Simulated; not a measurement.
# Rb3Au3Sb, a composed functional: a self-consistent calculation at fixed positions

Program: an electronic-structure code (development build), plane waves with its own PAW datasets. The cell is a crystal's, with a point defect. It was generated, and needn't be a real material.

## Input

Lengths are in Å, energies in eV and positions fractional. Keys for the starting density, mixing and convergence are left out.

```yaml
crystal:
  lattice:
    - [3.27434, 5.62276, -0.006319]
    - [-3.220611, 5.591739, -0.012568]
    - [-3.231508, 1.841333, 7.212131]
  atoms:
    - { symbol: Rb, position: [0.531384, 0.994029, 0.500802] }
    - { symbol: Rb, position: [0.073899, 0.804286, 0.288286] }
    - { symbol: Rb, position: [0.939951, 0.165851, 0.726395] }
    - { symbol: Au, position: [0.460661, 0.52603, 0.993883] }
    - { symbol: Au, position: [0.987186, 0.521407, 0.998575] }
    - { symbol: Au, position: [0.512348, 0.997793, 0.982756] }
    - { symbol: Sb, position: [0.692275, 0.557989, 0.24432] }
kpoints:
  mp_grid: { grid: [4, 4, 3], shift: [0.0, 0.0, 0.5] }
magnetization:
  spin_polarized: false
scf:
  occupations: { method: fermi_dirac }
  lower_state_search: "off"
hamiltonian:
  pseudopotentials: { kind: paw }
  xc: { exchange: { b88: 0.1, pbe: 0.9 }, correlation: pbe }
basis:
  ecutwfc: 420
```

## Result

- Free energy: -55753.3759 eV per cell, -7964.7680 eV per atom (its zero depends on the PAW datasets)
- Energy extrapolated to zero smearing: -55753.3265 eV per cell
- Valence electrons: 99
- k-points at the start of the run: 26
- Spin: not polarised

Electrons near each atom are the smooth valence density's integral over a sphere (radii in Å: Rb 1.40, Au 1.40, Sb 1.40). The spheres may overlap, only waves up to 11 Å⁻¹ are summed, and the values aren't ionic charges.

| Atom | Electrons |
|---|---|
| Rb 1 | 7.44 |
| Rb 2 | 7.46 |
| Rb 3 | 7.46 |
| Au 4 | 17.72 |
| Au 5 | 17.69 |
| Au 6 | 17.83 |
| Sb 7 | 13.30 |

Long-wave Fourier components of the smooth valence density, as its integral over the cell times exp(-iG·r), in electrons:

| h k l | d, Å | Re | Im |
|---|---|---|---|
| 0 0 1 | 7.218 | 42.3 | -10.6 |
| 1 0 0 | 5.461 | -14.6 | 11.0 |
| 1 1 0 | 5.433 | -12.8 | -7.59 |
| 0 1 1 | 5.415 | -7.95 | 18.2 |
| 1 0 -1 | 5.005 | -17.5 | -4.45 |
| 0 1 0 | 4.979 | -15.1 | 9.91 |
| 1 1 1 | 4.972 | -15.4 | 0.60 |
| 1 0 1 | 3.907 | -4.60 | 0.36 |
| 1 1 -1 | 3.901 | -6.38 | 1.98 |
| 0 1 2 | 3.885 | -6.74 | 3.06 |
| 0 0 2 | 3.609 | 25.4 | 4.41 |
| 1 0 -2 | 3.436 | -23.8 | -6.58 |
| 0 1 -1 | 3.431 | -30.5 | -7.24 |
| 1 1 2 | 3.422 | -27.5 | 11.5 |

This state isn't known to be the ground state.
